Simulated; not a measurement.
# KNi4O8, r2SCAN: a self-consistent calculation at fixed positions

Program: an electronic-structure code (development build), plane waves with its own PAW datasets. The cell is disordered. It was generated, and needn't be a real material.

## Input

Lengths are in Å, energies in eV and positions fractional. Keys for the starting density, mixing and convergence are left out.

```yaml
crystal:
  lattice:
    - [5.056987, -1.88104, -1.092566]
    - [-0.187877, 5.800753, 0.269168]
    - [0.893496, -0.605312, 5.194784]
  atoms:
    - { symbol: K, position: [0.339394, 0.134323, 0.302016] }
    - { symbol: Ni, position: [0.316425, 0.612294, 0.118458] }
    - { symbol: Ni, position: [0.126141, 0.445532, 0.670904] }
    - { symbol: Ni, position: [0.459357, 0.927906, 0.782942] }
    - { symbol: Ni, position: [0.699044, 0.631598, 0.687724] }
    - { symbol: O, position: [0.104159, 0.016192, 0.823869] }
    - { symbol: O, position: [0.684561, 0.613225, 0.275065] }
    - { symbol: O, position: [0.903417, 0.459208, 0.336047] }
    - { symbol: O, position: [0.953064, 0.727293, 0.065636] }
    - { symbol: O, position: [0.716089, 0.907547, 0.163952] }
    - { symbol: O, position: [0.741889, 0.31176, 0.842261] }
    - { symbol: O, position: [0.404934, 0.289614, 0.82492] }
    - { symbol: O, position: [0.806091, 0.10558, 0.453706] }
kpoints:
  mp_grid: { grid: [4, 4, 4], shift: [0.5, 0.0, 0.5] }
magnetization:
  spin_polarized: false
scf:
  occupations: { method: fermi_dirac }
  lower_state_search: "off"
hamiltonian:
  pseudopotentials: { kind: paw }
  xc: r2scan
basis:
  ecutwfc: 500
```

## Result

- Free energy: -29441.1962 eV per cell, -2264.7074 eV per atom (its zero depends on the PAW datasets)
- Energy extrapolated to zero smearing: -29440.9305 eV per cell
- Valence electrons: 129
- k-points at the start of the run: 32
- Spin: not polarised

Electrons near each atom are the smooth valence density's integral over a sphere (radii in Å: K 1.40, Ni 1.38, O 0.95). The spheres may overlap, only waves up to 11 Å⁻¹ are summed, and the values aren't ionic charges.

| Atom | Electrons |
|---|---|
| K 1 | 7.94 |
| Ni 2 | 17.17 |
| Ni 3 | 17.19 |
| Ni 4 | 17.21 |
| Ni 5 | 17.13 |
| O 6 | 5.36 |
| O 7 | 5.40 |
| O 8 | 5.35 |
| O 9 | 5.31 |
| O 10 | 5.33 |
| O 11 | 5.42 |
| O 12 | 5.43 |
| O 13 | 5.30 |

Long-wave Fourier components of the smooth valence density, as its integral over the cell times exp(-iG·r), in electrons:

| h k l | d, Å | Re | Im |
|---|---|---|---|
| 0 1 0 | 5.357 | -18.4 | 15.0 |
| 0 0 1 | 5.289 | 5.89 | 23.2 |
| 1 0 0 | 5.090 | -11.8 | -2.03 |
| 1 -1 0 | 4.688 | -5.93 | 11.7 |
| 0 1 -1 | 3.924 | 1.10 | 11.8 |
| 1 0 -1 | 3.726 | -9.02 | -6.66 |
| 0 1 1 | 3.621 | 8.75 | 12.2 |
| 1 0 1 | 3.611 | -9.51 | -17.3 |
| 1 -1 1 | 3.583 | -1.34 | -4.51 |
| 1 -1 -1 | 3.438 | -4.75 | 4.04 |
| 1 1 0 | 3.140 | -21.4 | -8.46 |
| 1 -2 0 | 2.862 | -1.03 | -16.5 |
| 1 1 -1 | 2.782 | -1.03 | 28.0 |
| 2 -1 0 | 2.738 | 18.1 | 16.1 |

This state isn't known to be the ground state.
